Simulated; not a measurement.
# EuGeS4Li2, a composed functional: a self-consistent calculation at fixed positions

Program: an electronic-structure code (development build), plane waves with its own PAW datasets. The cell is disordered. It was generated, and needn't be a real material.

## Input

Lengths are in Å, energies in eV and positions fractional. Keys for the starting density, mixing and convergence are left out.

```yaml
crystal:
  lattice:
    - [5.00503, -0.947671, -0.729128]
    - [0.090725, 6.340004, 0.799737]
    - [0.121661, -0.68337, 5.420304]
  atoms:
    - { symbol: Eu, position: [0.603297, 0.29388, 0.932791] }
    - { symbol: Ge, position: [0.125539, 0.675303, 0.992114] }
    - { symbol: S, position: [0.765013, 0.680313, 0.549079] }
    - { symbol: S, position: [0.63975, 0.791162, 0.967608] }
    - { symbol: S, position: [0.014911, 0.023762, 0.773554] }
    - { symbol: S, position: [0.94104, 0.047412, 0.302282] }
    - { symbol: Li, position: [0.324254, 0.848669, 0.49765] }
    - { symbol: Li, position: [0.108411, 0.412216, 0.56016] }
kpoints:
  mp_grid: { grid: [4, 3, 4], shift: [0.5, 0.5, 0.5] }
magnetization:
  spin_polarized: false
scf:
  occupations: { method: fermi_dirac, width: 0.0288 }
  lower_state_search: "off"
hamiltonian:
  pseudopotentials: { kind: paw }
  xc: { exchange: { b88: 0.56, rpw86: 0.44 }, correlation: lda }
basis:
  ecutwfc: 420
```

## Result

- Free energy: -17352.3405 eV per cell, -2169.0426 eV per atom (its zero depends on the PAW datasets)
- Energy extrapolated to zero smearing: -17352.3102 eV per cell
- Valence electrons: 61
- k-points at the start of the run: 24
- Spin: not polarised

Electrons near each atom are the smooth valence density's integral over a sphere (radii in Å: Eu 1.40, Ge 1.40, S 1.32, Li 1.40). The spheres may overlap, only waves up to 11 Å⁻¹ are summed, and the values aren't ionic charges.

| Atom | Electrons |
|---|---|
| Eu 1 | 14.68 |
| Ge 2 | 12.65 |
| S 3 | 5.26 |
| S 4 | 5.28 |
| S 5 | 5.31 |
| S 6 | 5.22 |
| Li 7 | 2.49 |
| Li 8 | 2.50 |

Long-wave Fourier components of the smooth valence density, as its integral over the cell times exp(-iG·r), in electrons:

| h k l | d, Å | Re | Im |
|---|---|---|---|
| 0 1 0 | 6.278 | -1.44 | 5.27 |
| 0 0 1 | 5.439 | 19.3 | 9.61 |
| 1 0 0 | 5.031 | 4.97 | 5.26 |
| 1 -1 0 | 4.343 | -5.01 | -9.26 |
| 0 1 -1 | 4.147 | -8.04 | 1.63 |
| 0 1 1 | 4.075 | -3.22 | -3.13 |
| 1 0 -1 | 3.887 | -2.56 | 3.34 |
| 1 1 0 | 3.610 | 11.6 | 11.6 |
| 1 0 1 | 3.526 | -6.02 | -2.42 |
| 1 -1 -1 | 3.519 | -17.8 | -9.94 |
| 1 -1 1 | 3.281 | -6.74 | -10.2 |
| 0 2 0 | 3.139 | -13.3 | -2.77 |
| 1 1 -1 | 3.125 | 12.3 | 14.5 |
| 1 -2 0 | 2.920 | 13.4 | 8.43 |

A later search on this cell and these settings reached a state 7.4 meV per atom lower, so the state above isn't the ground state.
